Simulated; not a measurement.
# NbO4H8, r2SCAN: a self-consistent calculation at fixed positions

Program: an electronic-structure code (development build), plane waves with its own PAW datasets. The system is an isolated atom, molecule or cluster in a periodic box.

## Input

Lengths are in Å, energies in eV and positions fractional. Keys for the starting density, mixing and convergence are left out.

```yaml
crystal:
  lattice:
    - [16.68784, 0.0, 0.0]
    - [0.0, 16.763289, 0.0]
    - [0.0, 0.0, 13.151586]
  atoms:
    - { symbol: Nb, position: [0.502319902, 0.501809102, 0.507929864] }
    - { symbol: O, position: [0.368120115, 0.54632424, 0.488345266] }
    - { symbol: H, position: [0.332925472, 0.556555757, 0.534747146] }
    - { symbol: H, position: [0.341823525, 0.559661469, 0.42244386] }
    - { symbol: O, position: [0.451174726, 0.365338202, 0.489337379] }
    - { symbol: H, position: [0.437745324, 0.331427013, 0.529426297] }
    - { symbol: H, position: [0.443343003, 0.339254343, 0.423702931] }
    - { symbol: O, position: [0.634376104, 0.451254676, 0.514809002] }
    - { symbol: H, position: [0.657771829, 0.439035566, 0.57755614] }
    - { symbol: H, position: [0.667074528, 0.440883829, 0.46023935] }
    - { symbol: O, position: [0.546694579, 0.63254406, 0.518387261] }
    - { symbol: H, position: [0.548840625, 0.661075893, 0.57592017] }
    - { symbol: H, position: [0.562426249, 0.668572987, 0.464780115] }
kpoints:
  mp_grid: { grid: [1, 1, 1], shift: [0.0, 0.0, 0.0] }
magnetization:
  spin_polarized: false
scf:
  occupations: { method: fermi_dirac }
  lower_state_search: "off"
hamiltonian:
  pseudopotentials: { kind: paw }
  xc: r2scan
total_charge: 1
basis:
  ecutwfc: 500
```

## Result

- Free energy: -6954.6968 eV per cell, -534.9767 eV per atom (its zero depends on the PAW datasets)
- Energy extrapolated to zero smearing: -6954.5660 eV per cell
- Valence electrons: 44
- k-points at the start of the run: 1
- Spin: not polarised

Electrons near each atom are the smooth valence density's integral over a sphere (radii in Å: Nb 1.40, O 0.95, H 0.66). The spheres may overlap, only waves up to 11 Å⁻¹ are summed, and the values aren't ionic charges.

| Atom | Electrons |
|---|---|
| Nb 1 | 10.97 |
| O 2 | 6.09 |
| H 3 | 1.36 |
| H 4 | 0.96 |
| O 5 | 6.16 |
| H 6 | 1.58 |
| H 7 | 1.01 |
| O 8 | 6.09 |
| H 9 | 1.12 |
| H 10 | 1.17 |
| O 11 | 6.09 |
| H 12 | 1.25 |
| H 13 | 1.04 |

Long-wave Fourier components of the smooth valence density, as its integral over the cell times exp(-iG·r), in electrons:

| h k l | d, Å | Re | Im |
|---|---|---|---|
| 0 1 0 | 16.763 | -37.1 | -0.04 |
| 1 0 0 | 16.688 | -37.1 | 0.13 |
| 0 0 1 | 13.152 | -42.3 | 1.00 |
| 1 1 0 | 11.827 | 30.9 | -0.20 |
| 1 -1 0 | 11.827 | 30.9 | -0.11 |
| 0 1 1 | 10.347 | 35.0 | -0.83 |
| 0 1 -1 | 10.347 | 36.4 | 0.95 |
| 1 0 1 | 10.329 | 34.3 | -1.04 |
| 1 0 -1 | 10.329 | 37.2 | 0.83 |
| 1 1 1 | 8.794 | -27.7 | 0.98 |
| 1 1 -1 | 8.794 | -31.8 | -0.67 |
| 1 -1 1 | 8.794 | -29.3 | 0.95 |
| 1 -1 -1 | 8.794 | -30.2 | -0.73 |
| 0 2 0 | 8.382 | 21.2 | -0.09 |

This state isn't known to be the ground state.
